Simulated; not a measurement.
# Zr2C2, HSE06: a self-consistent calculation at fixed positions

Program: an electronic-structure code (development build), plane waves with its own PAW datasets. The cell is strained, with displaced atoms. It was generated, and needn't be a real material.

## Input

Lengths are in Å, energies in eV and positions fractional. Keys for the starting density, mixing and convergence are left out.

```yaml
crystal:
  lattice:
    - [-2.253424, 4.696137, 2.198581]
    - [2.256331, -0.046708, 2.294905]
    - [2.243011, 2.359556, -0.033388]
  atoms:
    - { symbol: Zr, position: [0.02071, 0.035392, 0.941724] }
    - { symbol: Zr, position: [0.53359, 0.540463, 0.952024] }
    - { symbol: C, position: [0.260649, 0.749129, 0.485784] }
    - { symbol: C, position: [0.758892, 0.207433, 0.484011] }
kpoints:
  mp_grid: { grid: [2, 4, 5], shift: [0, 0, 0] }
magnetization:
  spin_polarized: false
scf:
  occupations: { method: fermi_dirac, width: 0.0223 }
hamiltonian:
  pseudopotentials: { kind: paw }
  xc: hse06
basis:
  ecutwfc: 420
```

## Result

The hybrid ran on the mesh above. Its free energy and density were then corrected to a 4×6×7 mesh, by adding the change that a PBE run showed between the two meshes.

- Free energy: -8877.1697 eV per cell, -2219.2924 eV per atom (its zero depends on the PAW datasets)
- Valence electrons: 32
- k-points at the start of the run: 22
- Spin: not polarised

Electrons near each atom are the smooth valence density's integral over a sphere (radii in Å: Zr 1.40, C 1.06). The spheres may overlap, only waves up to 11 Å⁻¹ are summed, and the values aren't ionic charges.

| Atom | Electrons |
|---|---|
| Zr 1 | 10.44 |
| Zr 2 | 10.47 |
| C 3 | 3.93 |
| C 4 | 4.04 |

Long-wave Fourier components of the smooth valence density, as its integral over the cell times exp(-iG·r), in electrons:

| h k l | d, Å | Re | Im |
|---|---|---|---|
| 1 0 0 | 5.246 | 0.09 | 0.73 |
| 1 0 1 | 2.851 | -0.08 | 0.79 |
| 0 1 0 | 2.794 | 0.66 | 0.23 |
| 0 1 1 | 2.721 | -0.67 | 0.39 |
| 1 -1 0 | 2.695 | 6.10 | 1.58 |
| 0 0 1 | 2.674 | 5.39 | 2.97 |
| 1 1 1 | 2.626 | 5.84 | -1.48 |
| 2 0 0 | 2.623 | 5.22 | -2.84 |
| 2 0 1 | 2.364 | 12.1 | -0.17 |
| 1 1 0 | 2.286 | 10.6 | -2.82 |
| 1 -1 -1 | 2.249 | 10.6 | -2.99 |
| 2 -1 0 | 2.133 | -0.31 | 0.54 |
| 2 1 1 | 2.095 | 0.63 | 0.89 |
| 1 0 -1 | 2.088 | 0.03 | 0.02 |

This state isn't known to be the ground state.
